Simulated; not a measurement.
# F11Hf2VNa, PBE: a self-consistent calculation at fixed positions

Program: an electronic-structure code (development build), plane waves with its own PAW datasets. The cell is strained, with displaced atoms. It was generated, and needn't be a real material.

## Input

Lengths are in Å, energies in eV and positions fractional. Keys for the starting density, mixing and convergence are left out.

```yaml
crystal:
  lattice:
    - [4.528697, 3.439382, -0.092664]
    - [4.497701, -3.397627, 0.081827]
    - [3.382258, 0.194956, -7.188373]
  atoms:
    - { symbol: F, position: [0.290427, 0.265477, 0.883309] }
    - { symbol: F, position: [0.743206, 0.758109, 0.087237] }
    - { symbol: Hf, position: [0.488916, 0.521389, 0.777804] }
    - { symbol: Hf, position: [0.483197, 0.51674, 0.255346] }
    - { symbol: V, position: [0.000719, 0.001185, 0.50995] }
    - { symbol: F, position: [0.485631, 0.496336, 0.500341] }
    - { symbol: F, position: [0.215098, 0.821637, 0.685592] }
    - { symbol: F, position: [0.202927, 0.764123, 0.297151] }
    - { symbol: F, position: [0.776932, 0.165984, 0.31382] }
    - { symbol: F, position: [0.785716, 0.22996, 0.700141] }
    - { symbol: F, position: [0.345778, 0.635984, 0.001861] }
    - { symbol: F, position: [0.669578, 0.34544, 0.984358] }
    - { symbol: Na, position: [0.980821, 0.99559, 0.018505] }
    - { symbol: F, position: [0.258284, 0.207821, 0.362078] }
    - { symbol: F, position: [0.751669, 0.755832, 0.645707] }
kpoints:
  mp_grid: { grid: [4, 4, 3], shift: [0.0, 0.5, 0.5] }
magnetization:
  spin_polarized: false
scf:
  occupations: { method: fermi_dirac }
  lower_state_search: "off"
hamiltonian:
  pseudopotentials: { kind: paw }
  xc: pbe
basis:
  ecutwfc: 420
```

## Result

- Free energy: -44750.1851 eV per cell, -2983.3457 eV per atom (its zero depends on the PAW datasets)
- Energy extrapolated to zero smearing: -44749.9855 eV per cell
- Valence electrons: 151
- k-points at the start of the run: 24
- Spin: not polarised

Electrons near each atom are the smooth valence density's integral over a sphere (radii in Å: F 0.96, Hf 1.40, V 1.40, Na 1.40). The spheres may overlap, only waves up to 11 Å⁻¹ are summed, and the values aren't ionic charges.

| Atom | Electrons |
|---|---|
| F 1 | 6.79 |
| F 2 | 6.72 |
| Hf 3 | 24.66 |
| Hf 4 | 24.44 |
| V 5 | 12.27 |
| F 6 | 6.80 |
| F 7 | 6.74 |
| F 8 | 6.84 |
| F 9 | 6.70 |
| F 10 | 6.74 |
| F 11 | 6.84 |
| F 12 | 6.76 |
| Na 13 | 8.47 |
| F 14 | 6.74 |
| F 15 | 6.76 |

Long-wave Fourier components of the smooth valence density, as its integral over the cell times exp(-iG·r), in electrons:

| h k l | d, Å | Re | Im |
|---|---|---|---|
| 0 0 1 | 7.177 | -0.37 | 1.27 |
| 0 1 0 | 5.273 | -30.2 | 5.11 |
| 1 0 0 | 5.204 | -34.7 | -2.60 |
| 1 0 1 | 5.019 | -13.6 | 1.65 |
| 0 1 1 | 4.830 | -11.9 | -0.85 |
| 1 1 1 | 4.459 | 0.01 | 1.62 |
| 1 1 0 | 4.081 | 75.5 | 3.11 |
| 0 1 -1 | 3.838 | -10.0 | 3.19 |
| 1 0 -1 | 3.702 | -4.70 | 3.51 |
| 0 0 2 | 3.589 | -20.2 | 6.55 |
| 1 1 2 | 3.549 | -24.7 | 7.53 |
| 1 0 2 | 3.507 | 56.2 | -7.43 |
| 1 -1 0 | 3.415 | 57.0 | 7.11 |
| 0 1 2 | 3.360 | 56.2 | -13.5 |

This state isn't known to be the ground state.
